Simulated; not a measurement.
# P4Cu4Th2, PBE: a self-consistent calculation at fixed positions

Program: an electronic-structure code (development build), plane waves with its own PAW datasets. The cell is strained, with displaced atoms. It was generated, and needn't be a real material.

## Input

Lengths are in Å, energies in eV and positions fractional. Keys for the starting density, mixing and convergence are left out.

```yaml
crystal:
  lattice:
    - [6.034014, 3.548537, -0.032181]
    - [-1.997127, 3.523923, -0.03242]
    - [0.000193, -0.060011, 6.457944]
  atoms:
    - { symbol: P, position: [0.147423, 0.516624, 0.253677] }
    - { symbol: P, position: [0.645758, 0.936978, 0.273413] }
    - { symbol: P, position: [0.351173, 0.019595, 0.732698] }
    - { symbol: P, position: [0.828712, 0.486377, 0.73465] }
    - { symbol: Cu, position: [0.197493, 0.508162, 0.639868] }
    - { symbol: Cu, position: [0.668999, 0.022524, 0.655025] }
    - { symbol: Cu, position: [0.311643, 0.994734, 0.363774] }
    - { symbol: Cu, position: [0.842497, 0.494792, 0.371511] }
    - { symbol: Th, position: [0.993059, 0.99104, 0.003267] }
    - { symbol: Th, position: [0.490267, 0.50912, 0.981201] }
kpoints:
  mp_grid: { grid: [3, 5, 3], shift: [0.0, 0.5, 0.5] }
magnetization:
  spin_polarized: false
scf:
  occupations: { method: fermi_dirac }
  lower_state_search: "off"
hamiltonian:
  pseudopotentials: { kind: paw }
  xc: pbe
basis:
  ecutwfc: 420
```

## Result

- Free energy: -55997.8349 eV per cell, -5599.7835 eV per atom (its zero depends on the PAW datasets)
- Energy extrapolated to zero smearing: -55997.8272 eV per cell
- Valence electrons: 120
- k-points at the start of the run: 23
- Spin: not polarised

Electrons near each atom are the smooth valence density's integral over a sphere (radii in Å: P 1.39, Cu 1.40, Th 1.40). The spheres may overlap, only waves up to 11 Å⁻¹ are summed, and the values aren't ionic charges.

| Atom | Electrons |
|---|---|
| P 1 | 4.87 |
| P 2 | 4.70 |
| P 3 | 4.91 |
| P 4 | 4.81 |
| Cu 5 | 18.61 |
| Cu 6 | 18.82 |
| Cu 7 | 18.65 |
| Cu 8 | 18.70 |
| Th 9 | 8.57 |
| Th 10 | 8.64 |

Long-wave Fourier components of the smooth valence density, as its integral over the cell times exp(-iG·r), in electrons:

| h k l | d, Å | Re | Im |
|---|---|---|---|
| 1 0 0 | 6.999 | -0.40 | -2.78 |
| 0 0 1 | 6.457 | -28.6 | 2.99 |
| 1 0 -1 | 4.767 | 1.02 | 7.87 |
| 1 0 1 | 4.725 | -2.48 | -3.95 |
| 0 1 0 | 4.050 | -0.40 | 0.11 |
| 1 1 0 | 3.530 | -19.2 | 1.43 |
| 2 0 0 | 3.499 | -30.9 | 3.11 |
| 1 -1 0 | 3.481 | -25.1 | 0.42 |
| 0 1 -1 | 3.456 | -1.37 | 1.51 |
| 0 1 1 | 3.406 | 4.36 | 0.95 |
| 0 0 2 | 3.229 | -10.7 | 1.91 |
| 1 1 -1 | 3.121 | 58.9 | -1.35 |
| 2 0 -1 | 3.088 | 3.23 | 0.89 |
| 1 -1 1 | 3.076 | -6.24 | 1.56 |

This state isn't known to be the ground state.
